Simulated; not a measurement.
# Cu2F2, PBE: a self-consistent calculation at fixed positions

Program: an electronic-structure code (development build), plane waves with its own PAW datasets. The cell is a known structure type with other elements put in, at an estimated volume. It was generated, and needn't be a real material.

## Input

Lengths are in Å, energies in eV and positions fractional. Keys for the starting density, mixing and convergence are left out.

```yaml
crystal:
  lattice:
    - [3.3178336, 0.0, 0.0]
    - [-1.6589163, 2.87332854, 0.0]
    - [0.0, 0.0, 5.31107755]
  atoms:
    - { symbol: Cu, position: [0.3333, 0.6667, 0.0], spin: 1, spin_axis: [1.0, 0.0, 0.0] }
    - { symbol: Cu, position: [0.6666, 0.3333, 0.5], spin: 1, spin_axis: [1.0, 0.0, 0.0] }
    - { symbol: F, position: [0.3333, 0.6667, 0.3821] }
    - { symbol: F, position: [0.6666, 0.3333, 0.8821] }
kpoints:
  mp_grid: { grid: [6, 6, 4], shift: [0.0, 0.0, 0.0] }
magnetization:
  noncollinear: true
  spin_orbit: false
  spin_spiral: { q: [0.333333, 0.0, 0.0] }
scf:
  occupations: { method: fermi_dirac }
hamiltonian:
  pseudopotentials: { kind: paw }
  xc: pbe
basis:
  ecutwfc: 420
```

## Result

- Free energy: -14864.3879 eV per cell, -3716.0970 eV per atom (its zero depends on the PAW datasets)
- Energy extrapolated to zero smearing: -14864.3433 eV per cell
- Valence electrons: 52
- k-points at the start of the run: 76
- Spin: spinor wavefunctions, with every site's spin moment under 0.01 μB

Electrons near each atom are the smooth valence density's integral over a sphere (radii in Å: Cu 1.40, F 0.96). The spheres may overlap, only waves up to 11 Å⁻¹ are summed, and the values aren't ionic charges.

| Atom | Electrons |
|---|---|
| Cu 1 | 18.58 |
| Cu 2 | 18.58 |
| F 3 | 6.74 |
| F 4 | 6.74 |

Long-wave Fourier components of the smooth valence density, as its integral over the cell times exp(-iG·r), in electrons:

| h k l | d, Å | Re | Im |
|---|---|---|---|
| 0 1 0 | 2.873 | -19.6 | 0.00 |
| 1 0 0 | 2.873 | -19.6 | -0.01 |
| 1 -1 0 | 2.873 | -19.6 | -0.01 |
| 0 0 2 | 2.655 | 28.4 | 10.0 |
| 0 1 1 | 2.527 | 5.70 | 17.0 |
| 0 1 -1 | 2.527 | -5.70 | 17.0 |
| 1 0 1 | 2.527 | -5.70 | -17.0 |
| 1 0 -1 | 2.527 | 5.71 | -17.0 |
| 1 -1 1 | 2.527 | 5.70 | 17.0 |
| 1 -1 -1 | 2.527 | -5.71 | 17.0 |
| 0 1 2 | 1.950 | -11.6 | -3.84 |
| 0 1 -2 | 1.950 | -11.6 | 3.84 |
| 1 0 2 | 1.950 | -11.6 | -3.85 |
| 1 0 -2 | 1.950 | -11.6 | 3.84 |

This state isn't known to be the ground state.
